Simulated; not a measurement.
# Ba4Sb4Zn2, r2SCAN: a self-consistent calculation at fixed positions

Program: an electronic-structure code (development build), plane waves with its own PAW datasets. The cell is strained, with displaced atoms. It was generated, and needn't be a real material.

## Input

Lengths are in Å, energies in eV and positions fractional. Keys for the starting density, mixing and convergence are left out.

```yaml
crystal:
  lattice:
    - [-0.128607, 0.099102, 6.6906]
    - [7.087148, -3.386506, 3.163515]
    - [7.381333, 3.711887, -3.424676]
  atoms:
    - { symbol: Ba, position: [0.275553, 0.116285, 0.663731] }
    - { symbol: Ba, position: [0.697089, 0.963799, 0.317103] }
    - { symbol: Ba, position: [0.212048, 0.620475, 0.071664] }
    - { symbol: Ba, position: [0.771429, 0.334516, 0.914041] }
    - { symbol: Sb, position: [0.278129, 0.813913, 0.396283] }
    - { symbol: Sb, position: [0.70131, 0.178219, 0.588465] }
    - { symbol: Sb, position: [0.224859, 0.402431, 0.824618] }
    - { symbol: Sb, position: [0.771218, 0.643679, 0.167229] }
    - { symbol: Zn, position: [0.286124, 0.475083, 0.507724] }
    - { symbol: Zn, position: [0.74029, 0.514039, 0.466706] }
kpoints:
  mp_grid: { grid: [4, 3, 3], shift: [0.0, 0.0, 0.0] }
magnetization:
  spin_polarized: false
scf:
  occupations: { method: fermi_dirac }
  lower_state_search: "off"
hamiltonian:
  pseudopotentials: { kind: paw }
  xc: r2scan
basis:
  ecutwfc: 500
```

## Result

- Free energy: -56514.8947 eV per cell, -5651.4895 eV per atom (its zero depends on the PAW datasets)
- Energy extrapolated to zero smearing: -56514.8878 eV per cell
- Valence electrons: 124
- k-points at the start of the run: 19
- Spin: not polarised

Electrons near each atom are the smooth valence density's integral over a sphere (radii in Å: Ba 1.40, Sb 1.40, Zn 1.40). The spheres may overlap, only waves up to 11 Å⁻¹ are summed, and the values aren't ionic charges.

| Atom | Electrons |
|---|---|
| Ba 1 | 7.42 |
| Ba 2 | 7.38 |
| Ba 3 | 7.36 |
| Ba 4 | 7.37 |
| Sb 5 | 13.23 |
| Sb 6 | 13.28 |
| Sb 7 | 13.27 |
| Sb 8 | 13.24 |
| Zn 9 | 11.39 |
| Zn 10 | 11.24 |

Long-wave Fourier components of the smooth valence density, as its integral over the cell times exp(-iG·r), in electrons:

| h k l | d, Å | Re | Im |
|---|---|---|---|
| 0 1 1 | 7.225 | 31.3 | 1.48 |
| 0 0 1 | 6.559 | -24.6 | -2.28 |
| 0 1 0 | 6.321 | -26.0 | -2.28 |
| 1 0 -1 | 6.157 | -2.84 | 0.39 |
| 1 1 0 | 5.981 | 0.33 | 7.88 |
| 1 0 0 | 4.971 | -6.01 | -0.32 |
| 1 1 -1 | 4.823 | -2.45 | 0.21 |
| 1 0 -2 | 4.125 | -20.6 | 0.24 |
| 1 1 1 | 4.102 | -25.4 | 0.33 |
| 0 1 2 | 4.090 | -18.7 | -5.69 |
| 1 -1 -1 | 4.089 | 19.3 | 1.82 |
| 1 -1 -2 | 3.981 | -5.35 | 4.53 |
| 0 2 1 | 3.918 | -17.5 | -0.20 |
| 1 2 0 | 3.907 | 23.7 | -3.18 |

This state isn't known to be the ground state.
